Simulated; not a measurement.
# Ag2Al2S4, r2SCAN: a self-consistent calculation at fixed positions

Program: an electronic-structure code (development build), plane waves with its own PAW datasets. The cell is strained, with displaced atoms. It was generated, and needn't be a real material.

## Input

Lengths are in Å, energies in eV and positions fractional. Keys for the starting density, mixing and convergence are left out.

```yaml
crystal:
  lattice:
    - [0.016997, 5.527766, 7.0e-05]
    - [5.530126, 0.016997, 0.075411]
    - [2.705632, 2.772319, -4.881936]
  atoms:
    - { symbol: Ag, position: [0.99608, 0.018485, 0.992851] }
    - { symbol: Ag, position: [0.743712, 0.263922, 0.50175] }
    - { symbol: Al, position: [0.497496, 0.483805, 0.000844] }
    - { symbol: Al, position: [0.244546, 0.752406, 0.492041] }
    - { symbol: S, position: [0.379548, 0.408082, 0.755897] }
    - { symbol: S, position: [0.558383, 0.12903, 0.259255] }
    - { symbol: S, position: [0.897476, 0.820348, 0.724784] }
    - { symbol: S, position: [0.191917, 0.612756, 0.252768] }
kpoints:
  mp_grid: { grid: [4, 4, 4], shift: [0.5, 0.5, 0.5] }
magnetization:
  spin_polarized: false
scf:
  occupations: { method: fermi_dirac, width: 0.1009 }
  lower_state_search: "off"
hamiltonian:
  pseudopotentials: { kind: paw }
  xc: r2scan
basis:
  ecutwfc: 500
```

## Result

- Free energy: -19917.5564 eV per cell, -2489.6945 eV per atom (its zero depends on the PAW datasets)
- Energy extrapolated to zero smearing: -19917.5564 eV per cell
- Valence electrons: 68
- k-points at the start of the run: 32
- Spin: not polarised

Electrons near each atom are the smooth valence density's integral over a sphere (radii in Å: Ag 1.40, Al 1.40, S 1.32). The spheres may overlap, only waves up to 11 Å⁻¹ are summed, and the values aren't ionic charges.

| Atom | Electrons |
|---|---|
| Ag 1 | 18.09 |
| Ag 2 | 18.18 |
| Al 3 | 3.07 |
| Al 4 | 3.19 |
| S 5 | 5.74 |
| S 6 | 5.71 |
| S 7 | 5.68 |
| S 8 | 5.72 |

Long-wave Fourier components of the smooth valence density, as the integral over the cell of the density times exp(-iG·r), in electrons:

| h k l | d, Å | Re | Im |
|---|---|---|---|
| 0 0 1 | 4.918 | -0.89 | 0.77 |
| 0 1 0 | 4.877 | 10.9 | -15.2 |
| 1 0 1 | 4.819 | 12.2 | -11.1 |
| 1 0 0 | 4.819 | 11.7 | 11.9 |
| 0 1 1 | 4.764 | 13.6 | 11.0 |
| 1 1 1 | 3.921 | -0.05 | -0.17 |
| 1 -1 0 | 3.897 | 0.29 | -0.89 |
| 1 1 0 | 3.095 | 26.9 | 9.13 |
| 1 -1 1 | 3.084 | 27.4 | 14.4 |
| 1 1 2 | 3.037 | 26.7 | -11.0 |
| 1 -1 -1 | 3.026 | 25.2 | -6.62 |
| 0 1 -1 | 2.855 | 13.4 | 10.3 |
| 1 0 2 | 2.820 | 13.4 | 13.9 |
| 1 0 -1 | 2.820 | 13.3 | -13.9 |

This state isn't known to be the ground state.
